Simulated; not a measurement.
# Sc3Mn2, r2SCAN with spin-orbit coupling: a self-consistent calculation at fixed positions

Program: an electronic-structure code (development build), plane waves with its own PAW datasets. The cell is a known structure type with other elements put in, at an estimated volume. It was generated, and needn't be a real material.

## Input

Lengths are in Å, energies in eV and positions fractional. Keys for the starting density, mixing and convergence are left out.

```yaml
crystal:
  lattice:
    - [2.366648, 4.099151, 0.0]
    - [-2.366648, 4.099151, 0.0]
    - [-2.366648, 1.36638, 5.020524]
  atoms:
    - { symbol: Sc, position: [0.405, 0.19, 0.215] }
    - { symbol: Sc, position: [0.595, 0.81, 0.785] }
    - { symbol: Sc, position: [0.0, 0.0, 0.0] }
    - { symbol: Mn, position: [0.8013, 0.3974, 0.4039], spin: 4.5, spin_axis: [-0.41403, 0.23904, 0.87831] }
    - { symbol: Mn, position: [0.1987, 0.6026, 0.5961], spin: 4.5, spin_axis: [-0.41403, 0.23904, 0.87831] }
kpoints:
  mp_grid: { grid: [5, 5, 4], shift: [0.0, 0.5, 0.5] }
magnetization:
  noncollinear: true
  spin_orbit: true
scf:
  occupations: { method: fermi_dirac }
hamiltonian:
  pseudopotentials: { kind: paw_fr }
  xc: r2scan
basis:
  ecutwfc: 500
```

## Result

- Free energy: -14225.1635 eV per cell, -2845.0327 eV per atom (its zero depends on the PAW datasets)
- Energy extrapolated to zero smearing: -14225.0519 eV per cell
- Valence electrons: 63
- k-points at the start of the run: 30
- Spin: spinor wavefunctions
- Total spin moment of the cell: about (-2.6, 1.5, 5.6) μB

Electrons near each atom are the smooth valence density's integral over a sphere (radii in Å: Sc 1.40, Mn 1.40). The spheres may overlap, only waves up to 11 Å⁻¹ are summed, and the values aren't ionic charges. The spin moments are the program's own, under a smooth weight round each atom that overlaps its neighbours', so an atom can show some of a neighbour's spin and they needn't add up to the total.

| Atom | Electrons | Spin moment (x, y, z), μB |
|---|---|---|
| Sc 1 | 9.60 | 0.13, -0.07, -0.28 |
| Sc 2 | 9.60 | 0.13, -0.07, -0.28 |
| Sc 3 | 9.59 | 0.16, -0.09, -0.34 |
| Mn 4 | 14.09 | -1.52, 0.88, 3.22 |
| Mn 5 | 14.09 | -1.52, 0.88, 3.22 |

Long-wave Fourier components of the smooth valence density, as its integral over the cell times exp(-iG·r), in electrons:

| h k l | d, Å | Re | Im |
|---|---|---|---|
| 0 0 1 | 5.021 | -8.81 | 0.00 |
| 0 1 1 | 3.955 | 2.51 | 0.00 |
| 1 0 0 | 3.955 | 2.51 | 0.00 |
| 1 1 0 | 3.955 | 2.51 | 0.00 |
| 0 1 0 | 3.600 | -5.74 | 0.00 |
| 1 0 -1 | 3.600 | -5.74 | 0.00 |
| 1 1 1 | 3.600 | -5.74 | 0.00 |
| 1 0 1 | 2.773 | 2.77 | 0.00 |
| 1 1 -1 | 2.773 | 2.77 | 0.00 |
| 0 1 2 | 2.773 | 2.77 | 0.00 |
| 0 0 2 | 2.510 | 2.09 | 0.00 |
| 0 1 -1 | 2.427 | 32.9 | 0.00 |
| 1 0 -2 | 2.427 | 32.9 | 0.00 |
| 1 1 2 | 2.427 | 32.9 | 0.00 |

This state isn't known to be the ground state.
